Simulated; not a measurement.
# V6As2, PBE with spin-orbit coupling: a self-consistent calculation at fixed positions

Program: an electronic-structure code (development build), plane waves with its own PAW datasets. The cell is a known structure type with other elements put in, then strained and with its atoms displaced. It was generated, and needn't be a real material.

## Input

Lengths are in Å, energies in eV and positions fractional. Keys for the starting density, mixing and convergence are left out.

```yaml
crystal:
  lattice:
    - [4.924473, -0.011704, 0.091484]
    - [-0.011704, 5.037181, -0.01394]
    - [0.091484, -0.01394, 5.02053]
  atoms:
    - { symbol: V, position: [0.245641, 0.997897, 0.484565], spin: 2, spin_axis: [0.01822, -0.00278, 0.99983] }
    - { symbol: V, position: [0.497458, 0.769568, 0.988135], spin: 2, spin_axis: [0.01822, -0.00278, 0.99983] }
    - { symbol: V, position: [0.729007, 0.985062, 0.493094], spin: 2, spin_axis: [0.01822, -0.00278, 0.99983] }
    - { symbol: V, position: [0.523215, 0.238433, 0.997221], spin: 2, spin_axis: [0.01822, -0.00278, 0.99983] }
    - { symbol: V, position: [0.979988, 0.51517, 0.773874], spin: 2, spin_axis: [0.01822, -0.00278, 0.99983] }
    - { symbol: V, position: [0.007719, 0.500048, 0.25381], spin: 2, spin_axis: [0.01822, -0.00278, 0.99983] }
    - { symbol: As, position: [0.001402, 0.99965, 0.993306] }
    - { symbol: As, position: [0.484242, 0.518653, 0.479767] }
kpoints:
  mp_grid: { grid: [4, 4, 4], shift: [0.5, 0.5, 0.5] }
magnetization:
  noncollinear: true
  spin_orbit: true
scf:
  occupations: { method: fermi_dirac }
hamiltonian:
  pseudopotentials: { kind: paw_fr }
  xc: pbe
basis:
  ecutwfc: 420
```

## Result

- Free energy: -27189.4378 eV per cell, -3398.6797 eV per atom (its zero depends on the PAW datasets)
- Energy extrapolated to zero smearing: -27189.3290 eV per cell
- Valence electrons: 108
- k-points at the start of the run: 64
- Spin: spinor wavefunctions, with every site's spin moment under 0.01 μB

Electrons near each atom are the smooth valence density's integral over a sphere (radii in Å: V 1.40, As 1.40). The spheres may overlap, only waves up to 11 Å⁻¹ are summed, and the values aren't ionic charges.

| Atom | Electrons |
|---|---|
| V 1 | 12.21 |
| V 2 | 12.24 |
| V 3 | 12.22 |
| V 4 | 12.20 |
| V 5 | 12.17 |
| V 6 | 12.18 |
| As 7 | 14.25 |
| As 8 | 14.21 |

Long-wave Fourier components of the smooth valence density, as its integral over the cell times exp(-iG·r), in electrons:

| h k l | d, Å | Re | Im |
|---|---|---|---|
| 0 1 0 | 5.037 | 2.24 | 3.70 |
| 0 0 1 | 5.018 | 1.51 | -1.73 |
| 1 0 0 | 4.922 | -1.07 | 0.80 |
| 1 0 1 | 3.580 | 3.29 | 3.33 |
| 0 1 -1 | 3.565 | 5.21 | -3.02 |
| 0 1 1 | 3.545 | 2.82 | -1.42 |
| 1 -1 0 | 3.528 | -0.18 | 0.78 |
| 1 1 0 | 3.512 | 1.38 | -0.30 |
| 1 0 -1 | 3.451 | 7.78 | 1.56 |
| 1 -1 1 | 2.928 | -1.91 | -3.08 |
| 1 1 1 | 2.908 | 0.89 | -0.48 |
| 1 1 -1 | 2.848 | -0.40 | 1.03 |
| 1 -1 -1 | 2.846 | -4.90 | -1.76 |
| 0 2 0 | 2.518 | 32.1 | -1.12 |

This state isn't known to be the ground state.
